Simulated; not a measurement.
# Cs2Gd2Ag2Se6, a composed functional: a self-consistent calculation at fixed positions

Program: an electronic-structure code (development build), plane waves with its own PAW datasets. The cell is disordered. It was generated, and needn't be a real material.

## Input

Lengths are in Å, energies in eV and positions fractional. Keys for the starting density, mixing and convergence are left out.

```yaml
crystal:
  lattice:
    - [7.193445, 0.930715, -0.429423]
    - [1.061019, 6.648136, 1.503832]
    - [-0.842432, 0.297847, 8.196355]
  atoms:
    - { symbol: Cs, position: [0.266296, 0.278275, 0.608028] }
    - { symbol: Cs, position: [0.734778, 0.242848, 0.384751] }
    - { symbol: Gd, position: [0.860593, 0.213634, 0.861559] }
    - { symbol: Gd, position: [0.455208, 0.755216, 0.493153] }
    - { symbol: Ag, position: [0.921446, 0.53378, 0.077946] }
    - { symbol: Ag, position: [0.185102, 0.78499, 0.125054] }
    - { symbol: Se, position: [0.827993, 0.7523, 0.732856] }
    - { symbol: Se, position: [0.200217, 0.562105, 0.886768] }
    - { symbol: Se, position: [0.470702, 0.195118, 0.025259] }
    - { symbol: Se, position: [0.801102, 0.893288, 0.164582] }
    - { symbol: Se, position: [0.205715, 0.14993, 0.200459] }
    - { symbol: Se, position: [0.519566, 0.743461, 0.99278] }
kpoints:
  mp_grid: { grid: [3, 3, 3], shift: [0.0, 0.0, 0.0] }
magnetization:
  spin_polarized: false
scf:
  occupations: { method: gaussian, width: 0.0874 }
  lower_state_search: "off"
hamiltonian:
  pseudopotentials: { kind: paw }
  xc: { exchange: rpbe, correlation: pbe }
basis:
  ecutwfc: 420
```

## Result

- Free energy: -78082.6805 eV per cell, -6506.8900 eV per atom (its zero depends on the PAW datasets)
- Energy extrapolated to zero smearing: -78082.6629 eV per cell
- Valence electrons: 188
- k-points at the start of the run: 14
- Spin: not polarised

Electrons near each atom are the smooth valence density's integral over a sphere (radii in Å: Cs 1.40, Gd 1.40, Ag 1.40, Se 1.40). The spheres may overlap, only waves up to 11 Å⁻¹ are summed, and the values aren't ionic charges.

| Atom | Electrons |
|---|---|
| Cs 1 | 6.72 |
| Cs 2 | 6.71 |
| Gd 3 | 15.78 |
| Gd 4 | 15.79 |
| Ag 5 | 18.04 |
| Ag 6 | 18.01 |
| Se 7 | 14.96 |
| Se 8 | 14.94 |
| Se 9 | 14.99 |
| Se 10 | 14.98 |
| Se 11 | 14.98 |
| Se 12 | 14.79 |

Long-wave Fourier components of the smooth valence density, as its integral over the cell times exp(-iG·r), in electrons:

| h k l | d, Å | Re | Im |
|---|---|---|---|
| 0 0 1 | 7.794 | 63.2 | -13.7 |
| 1 0 0 | 6.820 | 6.80 | -1.97 |
| 0 1 0 | 6.369 | 1.12 | 25.7 |
| 1 0 -1 | 5.848 | 31.1 | -1.49 |
| 0 1 1 | 5.830 | -6.31 | -15.6 |
| 1 1 0 | 5.609 | -15.8 | 1.36 |
| 1 1 1 | 4.700 | -16.7 | 16.7 |
| 1 0 1 | 4.628 | 2.25 | -2.63 |
| 1 1 -1 | 4.418 | 0.10 | 15.8 |
| 0 1 -1 | 4.352 | -7.09 | 22.0 |
| 1 -1 -1 | 4.205 | 1.66 | -10.5 |
| 1 -1 0 | 4.065 | -9.36 | 10.5 |
| 0 0 2 | 3.897 | 17.7 | -24.8 |
| 0 1 2 | 3.860 | 5.09 | -4.00 |

This state isn't known to be the ground state.
